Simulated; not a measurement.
# Gd4Ta2Si4C2, r2SCAN: a self-consistent calculation at fixed positions

Program: an electronic-structure code (development build), plane waves with its own PAW datasets. The cell is a known structure type with other elements put in, then strained and with its atoms displaced. It was generated, and needn't be a real material.

## Input

Lengths are in Å, energies in eV and positions fractional. Keys for the starting density, mixing and convergence are left out.

```yaml
crystal:
  lattice:
    - [7.050016, -0.001926, 0.004781]
    - [-0.001926, 7.054467, -0.008715]
    - [0.002872, -0.005236, 4.243669]
  atoms:
    - { symbol: Gd, position: [0.167911, 0.696523, 0.51582] }
    - { symbol: Gd, position: [0.34263, 0.179628, 0.544055] }
    - { symbol: Gd, position: [0.854058, 0.294765, 0.531134] }
    - { symbol: Gd, position: [0.694672, 0.818278, 0.514225] }
    - { symbol: Ta, position: [0.982642, 0.990469, 0.020441] }
    - { symbol: Ta, position: [0.516282, 0.491343, 0.97017] }
    - { symbol: Si, position: [0.392028, 0.856626, 0.020424] }
    - { symbol: Si, position: [0.096591, 0.354467, 0.997715] }
    - { symbol: Si, position: [0.654425, 0.112583, 0.009026] }
    - { symbol: Si, position: [0.877277, 0.616241, 0.012112] }
    - { symbol: C, position: [0.017243, 0.966039, 0.467359] }
    - { symbol: C, position: [0.537654, 0.489577, 0.470164] }
kpoints:
  mp_grid: { grid: [3, 3, 4], shift: [0.0, 0.0, 0.0] }
magnetization:
  spin_polarized: false
scf:
  occupations: { method: methfessel_paxton, width: 0.0111 }
hamiltonian:
  pseudopotentials: { kind: paw }
  xc: r2scan
basis:
  ecutwfc: 500
```

## Result

- Free energy: -60306.4833 eV per cell, -5025.5403 eV per atom (its zero depends on the PAW datasets)
- Energy extrapolated to zero smearing: -60306.4833 eV per cell
- Valence electrons: 122
- k-points at the start of the run: 19
- Spin: not polarised

Electrons near each atom are the smooth valence density's integral over a sphere (radii in Å: Gd 1.40, Ta 1.40, Si 1.40, C 1.06). The spheres may overlap, only waves up to 11 Å⁻¹ are summed, and the values aren't ionic charges.

| Atom | Electrons |
|---|---|
| Gd 1 | 16.05 |
| Gd 2 | 15.90 |
| Gd 3 | 16.07 |
| Gd 4 | 16.02 |
| Ta 5 | 11.59 |
| Ta 6 | 11.27 |
| Si 7 | 3.41 |
| Si 8 | 3.55 |
| Si 9 | 3.62 |
| Si 10 | 3.56 |
| C 11 | 4.01 |
| C 12 | 3.77 |

Long-wave Fourier components of the smooth valence density, as its integral over the cell times exp(-iG·r), in electrons:

| h k l | d, Å | Re | Im |
|---|---|---|---|
| 0 1 0 | 7.054 | 3.83 | 0.47 |
| 1 0 0 | 7.050 | 4.12 | 4.41 |
| 1 -1 0 | 4.988 | 11.0 | -1.36 |
| 1 1 0 | 4.985 | 11.1 | 2.48 |
| 0 0 1 | 4.244 | -32.2 | 7.58 |
| 0 1 -1 | 3.640 | -6.18 | 1.12 |
| 1 0 1 | 3.638 | -1.28 | -1.26 |
| 1 0 -1 | 3.634 | -3.28 | 3.97 |
| 0 1 1 | 3.632 | 1.11 | -2.70 |
| 0 2 0 | 3.527 | -14.5 | 2.01 |
| 2 0 0 | 3.525 | -2.30 | 3.00 |
| 1 -1 1 | 3.236 | 15.2 | -0.31 |
| 1 1 -1 | 3.233 | 13.8 | 1.20 |
| 1 1 1 | 3.230 | 14.8 | -4.01 |

This state isn't known to be the ground state.
